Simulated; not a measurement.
# ScHg2O8K3, a composed functional: a self-consistent calculation at fixed positions

Program: an electronic-structure code (development build), plane waves with its own PAW datasets. The cell is a known structure type with other elements put in, at an estimated volume, with no exact symmetry. It was generated, and needn't be a real material.

## Input

Lengths are in Å, energies in eV and positions fractional. Keys for the starting density, mixing and convergence are left out.

```yaml
crystal:
  lattice:
    - [6.21130735, 0.10893666, 0.2197738]
    - [-3.01131171, 5.0984741, -0.04463447]
    - [0.28500647, 0.09771114, 8.10581456]
  atoms:
    - { symbol: Sc, position: [0.006572, 0.001754, 0.506327] }
    - { symbol: Hg, position: [0.670424, 0.336442, 0.754673] }
    - { symbol: Hg, position: [0.332737, 0.671366, 0.25845] }
    - { symbol: O, position: [0.658177, 0.325566, 0.974269] }
    - { symbol: O, position: [0.336059, 0.662795, 0.034889] }
    - { symbol: O, position: [0.354307, 0.175615, 0.664369] }
    - { symbol: O, position: [0.83184, 0.178355, 0.658897] }
    - { symbol: O, position: [0.8271, 0.652601, 0.655471] }
    - { symbol: O, position: [0.171251, 0.333335, 0.336771] }
    - { symbol: O, position: [0.167389, 0.813684, 0.324599] }
    - { symbol: O, position: [0.655806, 0.827552, 0.332214] }
    - { symbol: K, position: [0.664703, 0.328649, 0.307781] }
    - { symbol: K, position: [0.327842, 0.668923, 0.688331] }
    - { symbol: K, position: [0.012632, 0.010336, 0.005469] }
kpoints:
  mp_grid: { grid: [4, 4, 3], shift: [0.0, 0.0, 0.5] }
magnetization:
  spin_polarized: false
scf:
  occupations: { method: cold, width: 0.0174 }
  lower_state_search: "off"
hamiltonian:
  pseudopotentials: { kind: paw }
  xc: { exchange: { b88: 0.76, rpbe: 0.24 }, correlation: pbesol }
basis:
  ecutwfc: 420
```

## Result

- Free energy: -39053.8023 eV per cell, -2789.5573 eV per atom (its zero depends on the PAW datasets)
- Energy extrapolated to zero smearing: -39053.8018 eV per cell
- Valence electrons: 126
- k-points at the start of the run: 26
- Spin: not polarised

Electrons near each atom are the smooth valence density's integral over a sphere (radii in Å: Sc 1.40, Hg 1.40, O 0.95, K 1.40). The spheres may overlap, only waves up to 11 Å⁻¹ are summed, and the values aren't ionic charges.

| Atom | Electrons |
|---|---|
| Sc 1 | 9.50 |
| Hg 2 | 20.14 |
| Hg 3 | 20.35 |
| O 4 | 5.65 |
| O 5 | 5.61 |
| O 6 | 5.62 |
| O 7 | 5.72 |
| O 8 | 5.73 |
| O 9 | 5.69 |
| O 10 | 5.87 |
| O 11 | 5.61 |
| K 12 | 7.83 |
| K 13 | 7.82 |
| K 14 | 7.78 |

Long-wave Fourier components of the smooth valence density, as its integral over the cell times exp(-iG·r), in electrons:

| h k l | d, Å | Re | Im |
|---|---|---|---|
| 0 0 1 | 8.089 | -14.7 | -0.76 |
| 1 0 0 | 5.393 | -9.23 | -0.76 |
| 1 -1 0 | 5.231 | -10.2 | -0.78 |
| 0 1 0 | 5.149 | -9.20 | -0.69 |
| 1 0 1 | 4.646 | -33.8 | 0.70 |
| 1 -1 1 | 4.490 | 20.8 | -0.84 |
| 0 1 1 | 4.390 | 21.2 | -2.01 |
| 1 0 -1 | 4.344 | 19.7 | 0.10 |
| 1 -1 -1 | 4.301 | -32.3 | -1.19 |
| 0 1 -1 | 4.300 | -32.4 | -0.64 |
| 0 0 2 | 4.045 | -30.0 | -0.31 |
| 1 0 2 | 3.355 | 21.8 | -1.90 |
| 1 -1 2 | 3.275 | 24.8 | -0.86 |
| 0 1 2 | 3.217 | 23.6 | -2.73 |

This state isn't known to be the ground state.
